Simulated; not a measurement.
# MnO3La, a composed functional: a self-consistent calculation at fixed positions

Program: an electronic-structure code (development build), plane waves with its own PAW datasets. The cell is a known structure type with other elements put in, at an estimated volume. It was generated, and needn't be a real material.

## Input

Lengths are in Å, energies in eV and positions fractional. Keys for the starting density, mixing and convergence are left out.

```yaml
crystal:
  lattice:
    - [3.979594, 0.0, 0.0]
    - [0.0, 3.979594, 0.0]
    - [0.0, 0.0, 3.979594]
  atoms:
    - { symbol: Mn, position: [0.5, 0.5, 0.5], spin: 4.5 }
    - { symbol: O, position: [0.5, 0.5, 0.0], spin: 0.0 }
    - { symbol: O, position: [0.0, 0.5, 0.5], spin: 0.0 }
    - { symbol: O, position: [0.5, 0.0, 0.5], spin: 0.0 }
    - { symbol: La, position: [0.0, 0.0, 0.0], spin: 0.0 }
kpoints:
  mp_grid: { grid: [3, 3, 3], shift: [0, 0, 0] }
magnetization:
  spin_polarized: true
scf:
  occupations: { method: cold, width: 0.0516 }
hamiltonian:
  pseudopotentials: { kind: paw }
  xc: { exchange: pbe, correlation: pbe, exx: { coeff: 0.11 } }
basis:
  ecutwfc: 420
```

## Result

The hybrid ran on the mesh above. Its free energy and density were then corrected to a 5×5×5 mesh, by adding the change that a PBE run showed between the two meshes.

- Free energy: -11857.7118 eV per cell, -2371.5424 eV per atom (its zero depends on the PAW datasets)
- Valence electrons: 44
- Spin: collinear
- Total spin moment of the cell: about 4.0 μB

Electrons near each atom are the smooth valence density's integral over a sphere (radii in Å: Mn 1.40, O 0.95, La 1.40). The spheres may overlap, only waves up to 11 Å⁻¹ are summed, and the values aren't ionic charges. The spin moments are the program's own, from other spheres that don't overlap.

| Atom | Electrons | Spin moment, μB |
|---|---|---|
| Mn 1 | 15.12 | 3.37 |
| O 2 | 5.69 | 0.01 |
| O 3 | 5.69 | 0.01 |
| O 4 | 5.69 | 0.01 |
| La 5 | 7.99 | 0.01 |

Long-wave Fourier components of the smooth valence density, as its integral over the cell times exp(-iG·r), in electrons:

| h k l | d, Å | Re | Im |
|---|---|---|---|
| 0 0 1 | 3.980 | -11.2 | 0.00 |
| 0 1 0 | 3.980 | -11.2 | 0.00 |
| 1 0 0 | 3.980 | -11.2 | 0.00 |
| 0 1 1 | 2.814 | 9.05 | 0.00 |
| 0 1 -1 | 2.814 | 9.05 | 0.00 |
| 1 0 1 | 2.814 | 9.05 | 0.00 |
| 1 0 -1 | 2.814 | 9.05 | 0.00 |
| 1 1 0 | 2.814 | 9.05 | 0.00 |
| 1 -1 0 | 2.814 | 9.05 | 0.00 |
| 1 1 1 | 2.298 | 4.55 | 0.00 |
| 1 1 -1 | 2.298 | 4.55 | 0.00 |
| 1 -1 1 | 2.298 | 4.55 | 0.00 |
| 1 -1 -1 | 2.298 | 4.55 | 0.00 |
| 0 0 2 | 1.990 | 17.8 | 0.00 |

This state isn't known to be the ground state.
